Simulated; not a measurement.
# Ba2CuBrO2, HSE06: a self-consistent calculation at fixed positions

Program: an electronic-structure code (development build), plane waves with its own PAW datasets. The cell is strained, with displaced atoms. It was generated, and needn't be a real material.

## Input

Lengths are in Å, energies in eV and positions fractional. Keys for the starting density, mixing and convergence are left out.

```yaml
crystal:
  lattice:
    - [4.425273, -0.041209, -0.035816]
    - [-2.248325, 3.747796, 0.05662]
    - [-2.306569, 1.36539, 9.876588]
  atoms:
    - { symbol: Ba, position: [0.740334, 0.255982, 0.218718] }
    - { symbol: Ba, position: [0.270435, 0.730645, 0.777122] }
    - { symbol: Cu, position: [0.519784, 0.475423, 0.52536], spin: 1.0 }
    - { symbol: Br, position: [0.996981, 0.938587, 0.026374] }
    - { symbol: O, position: [0.411927, 0.504018, 0.324874] }
    - { symbol: O, position: [0.558906, 0.45076, 0.680682] }
kpoints:
  mp_grid: { grid: [3, 3, 1], shift: [0, 0, 0] }
magnetization:
  spin_polarized: true
scf:
  occupations: { method: fermi_dirac }
hamiltonian:
  pseudopotentials: { kind: paw }
  xc: hse06
basis:
  ecutwfc: 420
```

## Result

The hybrid ran on the mesh above. Its free energy and density were then corrected to a 5×5×2 mesh, by adding the change that a PBE run showed between the two meshes.

- Free energy: -22458.1128 eV per cell, -3743.0188 eV per atom (its zero depends on the PAW datasets)
- Valence electrons: 58
- k-points at the start of the run: 5
- Spin: collinear, with every site's spin moment under 0.01 μB

Electrons near each atom are the smooth valence density's integral over a sphere (radii in Å: Ba 1.40, Cu 1.40, Br 1.40, O 0.95). The spheres may overlap, only waves up to 11 Å⁻¹ are summed, and the values aren't ionic charges.

| Atom | Electrons |
|---|---|
| Ba 1 | 7.37 |
| Ba 2 | 7.34 |
| Cu 3 | 19.84 |
| Br 4 | 6.20 |
| O 5 | 5.60 |
| O 6 | 5.91 |

Long-wave Fourier components of the smooth valence density, as its integral over the cell times exp(-iG·r), in electrons:

| h k l | d, Å | Re | Im |
|---|---|---|---|
| 0 0 1 | 9.843 | -13.9 | 1.89 |
| 0 0 2 | 4.922 | 2.16 | -7.03 |
| 1 -1 -1 | 3.816 | -21.1 | 1.38 |
| 1 0 0 | 3.742 | -21.9 | 1.22 |
| 1 -1 0 | 3.691 | 17.9 | -5.50 |
| 0 1 0 | 3.687 | -22.7 | -2.41 |
| 1 0 -1 | 3.659 | 18.3 | 2.59 |
| 0 1 1 | 3.631 | 16.1 | 1.02 |
| 1 -1 -2 | 3.438 | 27.0 | -0.41 |
| 1 0 1 | 3.356 | 25.9 | -4.91 |
| 0 1 -1 | 3.299 | 27.8 | 7.13 |
| 0 0 3 | 3.281 | -5.25 | 4.72 |
| 1 0 -2 | 3.185 | -11.7 | -1.41 |
| 1 -1 1 | 3.181 | -11.7 | 4.75 |

This state isn't known to be the ground state.
